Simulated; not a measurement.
# Os2P4, PBE: a self-consistent calculation at fixed positions

Program: an electronic-structure code (development build), plane waves with its own PAW datasets. The cell matches entry 4340965 of the Crystallography Open Database, at 1.022 times its volume per atom.

## Input

Lengths are in Å, energies in eV and positions fractional. Keys for the starting density, mixing and convergence are left out.

```yaml
crystal:
  lattice:
    - [5.120576, 0.0, 0.0]
    - [0.0, 5.915608, 0.0]
    - [0.0, 0.0, 2.924821]
  atoms:
    - { symbol: Os, position: [0.0, 0.0, 0.0] }
    - { symbol: Os, position: [0.5, 0.5, 0.5] }
    - { symbol: P, position: [0.1614, 0.3725, 0.0] }
    - { symbol: P, position: [0.8386, 0.6275, 0.0] }
    - { symbol: P, position: [0.6614, 0.1275, 0.5] }
    - { symbol: P, position: [0.3386, 0.8725, 0.5] }
kpoints:
  mp_grid: { grid: [4, 3, 6], shift: [0.0, 0.0, 0.5] }
magnetization:
  spin_polarized: false
scf:
  occupations: { method: fermi_dirac }
  lower_state_search: "off"
hamiltonian:
  pseudopotentials: { kind: paw }
  xc: pbe
basis:
  ecutwfc: 420
```

## Result

- Free energy: -25795.0318 eV per cell, -4299.1720 eV per atom (its zero depends on the PAW datasets)
- Energy extrapolated to zero smearing: -25795.0307 eV per cell
- Valence electrons: 52
- k-points at the start of the run: 18
- Spin: not polarised

Electrons near each atom are the smooth valence density's integral over a sphere (radii in Å: Os 1.40, P 1.39). The spheres may overlap, only waves up to 11 Å⁻¹ are summed, and the values aren't ionic charges.

| Atom | Electrons |
|---|---|
| Os 1 | 15.31 |
| Os 2 | 15.31 |
| P 3 | 5.04 |
| P 4 | 5.04 |
| P 5 | 5.04 |
| P 6 | 5.04 |

Long-wave Fourier components of the smooth valence density, as its integral over the cell times exp(-iG·r), in electrons:

| h k l | d, Å | Re | Im |
|---|---|---|---|
| 1 1 0 | 3.872 | 18.6 | 0.00 |
| 1 -1 0 | 3.872 | 18.6 | 0.00 |
| 0 2 0 | 2.958 | 17.5 | 0.00 |
| 0 1 1 | 2.622 | 12.2 | 0.00 |
| 0 1 -1 | 2.622 | 12.2 | 0.00 |
| 1 2 0 | 2.561 | 3.71 | 0.00 |
| 1 -2 0 | 2.561 | -3.71 | 0.00 |
| 2 0 0 | 2.560 | 13.0 | 0.00 |
| 1 0 1 | 2.540 | 17.5 | 0.00 |
| 1 0 -1 | 2.540 | 17.5 | 0.00 |
| 2 1 0 | 2.350 | -2.19 | 0.00 |
| 2 -1 0 | 2.350 | 2.19 | 0.00 |
| 1 1 1 | 2.334 | -1.99 | 0.00 |
| 1 1 -1 | 2.334 | -1.99 | 0.00 |

This state isn't known to be the ground state.
